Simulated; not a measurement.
# SmO6C3H3, a composed functional: a self-consistent calculation at fixed positions

Program: an electronic-structure code (development build), plane waves with its own PAW datasets. The cell is a known structure type with other elements put in, at an estimated volume. It was generated, and needn't be a real material.

## Input

Lengths are in Å, energies in eV and positions fractional. Keys for the starting density, mixing and convergence are left out.

```yaml
crystal:
  lattice:
    - [5.247261, 3.029511, 1.342309]
    - [-5.247261, 3.029511, 1.342309]
    - [0.0, -6.059012, 1.342309]
  atoms:
    - { symbol: Sm, position: [0.4832, 0.4833, 0.4832] }
    - { symbol: O, position: [0.3673, 0.3673, 0.7706] }
    - { symbol: O, position: [0.7706, 0.3673, 0.3673] }
    - { symbol: O, position: [0.3673, 0.7706, 0.3673] }
    - { symbol: O, position: [0.0705, 0.0705, 0.8155] }
    - { symbol: O, position: [0.8155, 0.0705, 0.0705] }
    - { symbol: O, position: [0.0705, 0.8155, 0.0705] }
    - { symbol: C, position: [0.097, 0.0969, 0.6381] }
    - { symbol: C, position: [0.6381, 0.097, 0.0969] }
    - { symbol: C, position: [0.0969, 0.6381, 0.097] }
    - { symbol: H, position: [0.869762, 0.869892, 0.352043] }
    - { symbol: H, position: [0.352043, 0.869763, 0.869892] }
    - { symbol: H, position: [0.869892, 0.352043, 0.869763] }
kpoints:
  mp_grid: { grid: [5, 5, 5], shift: [0.5, 0.5, 0.5] }
magnetization:
  spin_polarized: false
scf:
  occupations: { method: fermi_dirac, width: 0.0115 }
  lower_state_search: standard
hamiltonian:
  pseudopotentials: { kind: paw }
  xc: { exchange: r2scan, correlation: pbesol }
basis:
  ecutwfc: 500
```

## Result

- Free energy: -12492.9977 eV per cell, -960.9998 eV per atom (its zero depends on the PAW datasets)
- Energy extrapolated to zero smearing: -12492.9864 eV per cell
- Valence electrons: 67
- k-points at the start of the run: 63
- Spin: not polarised

Electrons near each atom are the smooth valence density's integral over a sphere (radii in Å: Sm 1.40, O 0.95, C 1.06, H 0.66). The spheres may overlap, only waves up to 11 Å⁻¹ are summed, and the values aren't ionic charges.

| Atom | Electrons |
|---|---|
| Sm 1 | 13.43 |
| O 2 | 6.05 |
| O 3 | 6.05 |
| O 4 | 6.05 |
| O 5 | 6.05 |
| O 6 | 6.05 |
| O 7 | 6.05 |
| C 8 | 5.79 |
| C 9 | 5.79 |
| C 10 | 5.79 |
| H 11 | 0.94 |
| H 12 | 0.94 |
| H 13 | 0.94 |

Long-wave Fourier components of the smooth valence density, as its integral over the cell times exp(-iG·r), in electrons:

| h k l | d, Å | Re | Im |
|---|---|---|---|
| 0 1 -1 | 5.247 | 10.3 | -0.01 |
| 1 0 -1 | 5.247 | 10.3 | 0.00 |
| 1 -1 0 | 5.247 | 10.3 | 0.01 |
| 0 1 0 | 3.682 | -2.08 | -3.64 |
| 1 0 0 | 3.682 | -2.07 | -3.65 |
| 0 0 1 | 3.682 | -2.07 | -3.65 |
| 1 1 -2 | 3.030 | -5.01 | 1.60 |
| 1 -2 1 | 3.030 | -5.01 | 1.62 |
| 2 -1 -1 | 3.030 | -5.01 | -1.60 |
| 1 1 -1 | 3.014 | -7.54 | 15.6 |
| 1 -1 1 | 3.014 | -7.53 | 15.5 |
| 1 -1 -1 | 3.014 | -7.54 | -15.6 |
| 0 2 -2 | 2.624 | 17.1 | -0.01 |
| 2 0 -2 | 2.624 | 17.1 | 0.00 |

This state isn't known to be the ground state.
